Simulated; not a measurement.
# Sm2Ni6, LDA: a self-consistent calculation at fixed positions

Program: an electronic-structure code (development build), plane waves with its own PAW datasets. The cell is a known structure type with other elements put in, at an estimated volume. It was generated, and needn't be a real material.

## Input

Lengths are in Å, energies in eV and positions fractional. Keys for the starting density, mixing and convergence are left out.

```yaml
crystal:
  lattice:
    - [5.808721, 0.0, 0.0]
    - [0.0, 4.509318, 0.0]
    - [0.0, 0.0, 4.601938]
  atoms:
    - { symbol: Sm, position: [0.0, 0.0, 0.655] }
    - { symbol: Sm, position: [0.5, 0.5, 0.345] }
    - { symbol: Ni, position: [0.0, 0.5, 0.345] }
    - { symbol: Ni, position: [0.5, 0.0, 0.655] }
    - { symbol: Ni, position: [0.25, 0.0, 0.155] }
    - { symbol: Ni, position: [0.75, 0.0, 0.155] }
    - { symbol: Ni, position: [0.75, 0.5, 0.845] }
    - { symbol: Ni, position: [0.25, 0.5, 0.845] }
kpoints:
  mp_grid: { grid: [3, 4, 4], shift: [0.0, 0.0, 0.5] }
magnetization:
  spin_polarized: false
scf:
  occupations: { method: cold, width: 0.199 }
  lower_state_search: "off"
hamiltonian:
  pseudopotentials: { kind: paw }
  xc: lda
basis:
  ecutwfc: 420
```

## Result

- Free energy: -50728.4664 eV per cell, -6341.0583 eV per atom (its zero depends on the PAW datasets)
- Energy extrapolated to zero smearing: -50728.2886 eV per cell
- Valence electrons: 140
- k-points at the start of the run: 12
- Spin: not polarised

Electrons near each atom are the smooth valence density's integral over a sphere (radii in Å: Sm 1.40, Ni 1.38). The spheres may overlap, only waves up to 11 Å⁻¹ are summed, and the values aren't ionic charges.

| Atom | Electrons |
|---|---|
| Sm 1 | 13.99 |
| Sm 2 | 13.99 |
| Ni 3 | 17.55 |
| Ni 4 | 17.55 |
| Ni 5 | 17.55 |
| Ni 6 | 17.55 |
| Ni 7 | 17.55 |
| Ni 8 | 17.55 |

Long-wave Fourier components of the smooth valence density, as its integral over the cell times exp(-iG·r), in electrons:

| h k l | d, Å | Re | Im |
|---|---|---|---|
| 0 0 1 | 4.602 | 4.37 | 0.00 |
| 1 0 1 | 3.607 | 0.00 | -7.50 |
| 1 0 -1 | 3.607 | 0.00 | 7.50 |
| 1 1 0 | 3.562 | -9.15 | 0.00 |
| 1 -1 0 | 3.562 | -9.15 | 0.00 |
| 0 1 1 | 3.221 | 0.00 | -8.00 |
| 0 1 -1 | 3.221 | 0.00 | 8.00 |
| 2 0 0 | 2.904 | -10.0 | 0.00 |
| 1 1 1 | 2.817 | 5.74 | 0.00 |
| 1 1 -1 | 2.817 | 5.74 | 0.00 |
| 1 -1 1 | 2.817 | 5.74 | 0.00 |
| 1 -1 -1 | 2.817 | 5.74 | 0.00 |
| 2 0 1 | 2.456 | -48.7 | 0.00 |
| 2 0 -1 | 2.456 | -48.7 | 0.00 |

This state isn't known to be the ground state.
